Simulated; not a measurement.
# Au2Cr4Te8, r2SCAN: a self-consistent calculation at fixed positions

Program: an electronic-structure code (development build), plane waves with its own PAW datasets. The cell is a known structure type with other elements put in, then strained and with its atoms displaced. It was generated, and needn't be a real material.

## Input

Lengths are in Å, energies in eV and positions fractional. Keys for the starting density, mixing and convergence are left out.

```yaml
crystal:
  lattice:
    - [-0.055193, 5.685971, 5.690742]
    - [5.68387, -0.010459, 5.646007]
    - [5.672511, 5.629878, 0.0009]
  atoms:
    - { symbol: Au, position: [0.136155, 0.110993, 0.113753] }
    - { symbol: Au, position: [0.888898, 0.866621, 0.889533] }
    - { symbol: Cr, position: [0.506307, 0.482622, 0.550561] }
    - { symbol: Cr, position: [0.965994, 0.503585, 0.515816] }
    - { symbol: Cr, position: [0.465681, 0.535815, 0.99182] }
    - { symbol: Cr, position: [0.469572, 0.98292, 0.489124] }
    - { symbol: Te, position: [0.2463, 0.239084, 0.243299] }
    - { symbol: Te, position: [0.27172, 0.715635, 0.769192] }
    - { symbol: Te, position: [0.263957, 0.261602, 0.717717] }
    - { symbol: Te, position: [0.753682, 0.273219, 0.72528] }
    - { symbol: Te, position: [0.693091, 0.27116, 0.245674] }
    - { symbol: Te, position: [0.758556, 0.732414, 0.704171] }
    - { symbol: Te, position: [0.28895, 0.746806, 0.235806] }
    - { symbol: Te, position: [0.738491, 0.731084, 0.28077] }
kpoints:
  mp_grid: { grid: [3, 3, 3], shift: [0.5, 0.5, 0.5] }
magnetization:
  spin_polarized: false
scf:
  occupations: { method: fermi_dirac }
  lower_state_search: "off"
hamiltonian:
  pseudopotentials: { kind: paw }
  xc: r2scan
basis:
  ecutwfc: 500
```

## Result

- Free energy: -95810.9956 eV per cell, -6843.6425 eV per atom (its zero depends on the PAW datasets)
- Energy extrapolated to zero smearing: -95810.6575 eV per cell
- Valence electrons: 222
- k-points at the start of the run: 14
- Spin: not polarised

Electrons near each atom are the smooth valence density's integral over a sphere (radii in Å: Au 1.40, Cr 1.40, Te 1.40). The spheres may overlap, only waves up to 11 Å⁻¹ are summed, and the values aren't ionic charges.

| Atom | Electrons |
|---|---|
| Au 1 | 18.20 |
| Au 2 | 17.99 |
| Cr 3 | 13.35 |
| Cr 4 | 13.37 |
| Cr 5 | 13.32 |
| Cr 6 | 13.13 |
| Te 7 | 14.24 |
| Te 8 | 14.38 |
| Te 9 | 14.16 |
| Te 10 | 14.28 |
| Te 11 | 14.05 |
| Te 12 | 14.19 |
| Te 13 | 14.23 |
| Te 14 | 14.24 |

Long-wave Fourier components of the smooth valence density, as its integral over the cell times exp(-iG·r), in electrons:

| h k l | d, Å | Re | Im |
|---|---|---|---|
| 1 0 0 | 6.617 | -12.0 | -4.16 |
| 0 1 0 | 6.548 | -11.1 | 4.61 |
| 1 1 1 | 6.532 | 9.35 | 10.9 |
| 0 0 1 | 6.531 | -6.46 | 3.90 |
| 0 1 1 | 5.705 | 4.27 | -8.08 |
| 1 1 0 | 5.668 | 1.22 | -8.78 |
| 1 0 1 | 5.663 | 1.35 | -8.18 |
| 1 -1 0 | 4.043 | 29.9 | -7.76 |
| 1 0 -1 | 4.036 | 28.7 | -16.1 |
| 2 1 1 | 4.022 | -29.2 | 8.52 |
| 1 2 1 | 4.006 | -30.7 | 3.19 |
| 1 1 2 | 3.996 | -30.9 | -1.61 |
| 0 1 -1 | 3.990 | 28.3 | 14.4 |
| 1 -1 -1 | 3.457 | 35.3 | 5.59 |

This state isn't known to be the ground state.
